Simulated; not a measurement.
# Ba2CuBrO2, PBE: a self-consistent calculation at fixed positions

Program: an electronic-structure code (development build), plane waves with its own PAW datasets. The cell is strained, with displaced atoms. It was generated, and needn't be a real material.

## Input

Lengths are in Å, energies in eV and positions fractional. Keys for the starting density, mixing and convergence are left out.

```yaml
crystal:
  lattice:
    - [4.37252, 0.165895, 0.030085]
    - [-2.042591, 3.640929, -0.005021]
    - [-2.06946, 1.18485, 9.844916]
  atoms:
    - { symbol: Ba, position: [0.769475, 0.252753, 0.240496] }
    - { symbol: Ba, position: [0.281009, 0.761725, 0.751179] }
    - { symbol: Cu, position: [0.523889, 0.500102, 0.502178] }
    - { symbol: Br, position: [0.0177, 0.000792, 0.001288] }
    - { symbol: O, position: [0.425694, 0.567331, 0.31289] }
    - { symbol: O, position: [0.528695, 0.42991, 0.687853] }
kpoints:
  mp_grid: { grid: [5, 5, 2], shift: [0.5, 0.0, 0.5] }
magnetization:
  spin_polarized: false
scf:
  occupations: { method: fermi_dirac }
  lower_state_search: "off"
hamiltonian:
  pseudopotentials: { kind: paw }
  xc: pbe
basis:
  ecutwfc: 420
```

## Result

- Free energy: -22449.4956 eV per cell, -3741.5826 eV per atom (its zero depends on the PAW datasets)
- Energy extrapolated to zero smearing: -22449.4955 eV per cell
- Valence electrons: 58
- k-points at the start of the run: 25
- Spin: not polarised

Electrons near each atom are the smooth valence density's integral over a sphere (radii in Å: Ba 1.40, Cu 1.40, Br 1.40, O 0.95). The spheres may overlap, only waves up to 11 Å⁻¹ are summed, and the values aren't ionic charges.

| Atom | Electrons |
|---|---|
| Ba 1 | 7.39 |
| Ba 2 | 7.44 |
| Cu 3 | 18.92 |
| Br 4 | 6.12 |
| O 5 | 5.62 |
| O 6 | 5.67 |

Long-wave Fourier components of the smooth valence density, as its integral over the cell times exp(-iG·r), in electrons:

| h k l | d, Å | Re | Im |
|---|---|---|---|
| 0 0 1 | 9.856 | -15.9 | 0.22 |
| 0 0 2 | 4.928 | 1.48 | -1.16 |
| 1 0 0 | 3.868 | -21.8 | 0.54 |
| 1 0 -1 | 3.752 | 16.9 | 0.17 |
| 0 1 0 | 3.685 | -20.8 | -0.09 |
| 1 -1 -1 | 3.611 | -21.1 | 0.52 |
| 0 1 1 | 3.608 | 17.7 | -0.05 |
| 1 -1 0 | 3.544 | 17.4 | -0.74 |
| 1 0 1 | 3.466 | 28.2 | -3.98 |
| 0 1 -1 | 3.314 | 26.3 | -0.38 |
| 0 0 3 | 3.285 | -3.60 | 0.40 |
| 1 -1 -2 | 3.256 | 25.8 | -3.45 |
| 1 0 -2 | 3.231 | -7.59 | 2.24 |
| 0 1 2 | 3.153 | -9.08 | 0.36 |

This state isn't known to be the ground state.
